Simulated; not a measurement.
# Si2Pt2Lu, a composed functional: a self-consistent calculation at fixed positions

Program: an electronic-structure code (development build), plane waves with its own PAW datasets. The cell is a known structure type with other elements put in, then strained and with its atoms displaced. It was generated, and needn't be a real material.

## Input

Lengths are in Å, energies in eV and positions fractional. Keys for the starting density, mixing and convergence are left out.

```yaml
crystal:
  lattice:
    - [0.080916, 4.067361, 0.058391]
    - [4.142872, 0.080916, 0.028626]
    - [2.077092, 2.00315, -4.933261]
  atoms:
    - { symbol: Si, position: [0.400129, 0.346568, 0.246668] }
    - { symbol: Si, position: [0.610558, 0.631793, 0.750694] }
    - { symbol: Pt, position: [0.773727, 0.266893, 0.49389] }
    - { symbol: Pt, position: [0.250587, 0.708841, 0.486193] }
    - { symbol: Lu, position: [0.032784, 0.00355, 0.994566] }
kpoints:
  mp_grid: { grid: [5, 5, 4], shift: [0.5, 0.0, 0.0] }
magnetization:
  spin_polarized: false
scf:
  occupations: { method: fermi_dirac, width: 0.0507 }
  lower_state_search: "off"
hamiltonian:
  pseudopotentials: { kind: paw }
  xc: { exchange: r2scan, correlation: pbe }
basis:
  ecutwfc: 500
```

## Result

- Free energy: -41093.8941 eV per cell, -8218.7788 eV per atom (its zero depends on the PAW datasets)
- Energy extrapolated to zero smearing: -41093.8837 eV per cell
- Valence electrons: 69
- k-points at the start of the run: 51
- Spin: not polarised

Electrons near each atom are the smooth valence density's integral over a sphere (radii in Å: Si 1.40, Pt 1.40, Lu 1.40). The spheres may overlap, only waves up to 11 Å⁻¹ are summed, and the values aren't ionic charges.

| Atom | Electrons |
|---|---|
| Si 1 | 4.03 |
| Si 2 | 3.88 |
| Pt 3 | 17.41 |
| Pt 4 | 17.41 |
| Lu 5 | 22.76 |

Long-wave Fourier components of the smooth valence density, as its integral over the cell times exp(-iG·r), in electrons:

| h k l | d, Å | Re | Im |
|---|---|---|---|
| 0 0 1 | 4.975 | -8.28 | -1.14 |
| 0 1 0 | 3.840 | 12.3 | -0.96 |
| 0 1 1 | 3.805 | 21.8 | 0.74 |
| 1 0 0 | 3.800 | 17.9 | -4.01 |
| 1 0 1 | 3.725 | 14.2 | -3.20 |
| 1 1 1 | 2.959 | -1.92 | -4.51 |
| 1 -1 0 | 2.845 | -2.35 | -0.06 |
| 1 0 -1 | 2.606 | 15.1 | -3.64 |
| 0 1 -1 | 2.605 | 19.6 | -0.79 |
| 1 1 0 | 2.577 | 33.1 | -3.51 |
| 0 1 2 | 2.572 | 12.0 | -0.08 |
| 1 0 2 | 2.535 | 18.2 | -2.02 |
| 1 1 2 | 2.510 | 32.0 | -0.28 |
| 0 0 2 | 2.487 | 31.5 | 3.24 |

This state isn't known to be the ground state.
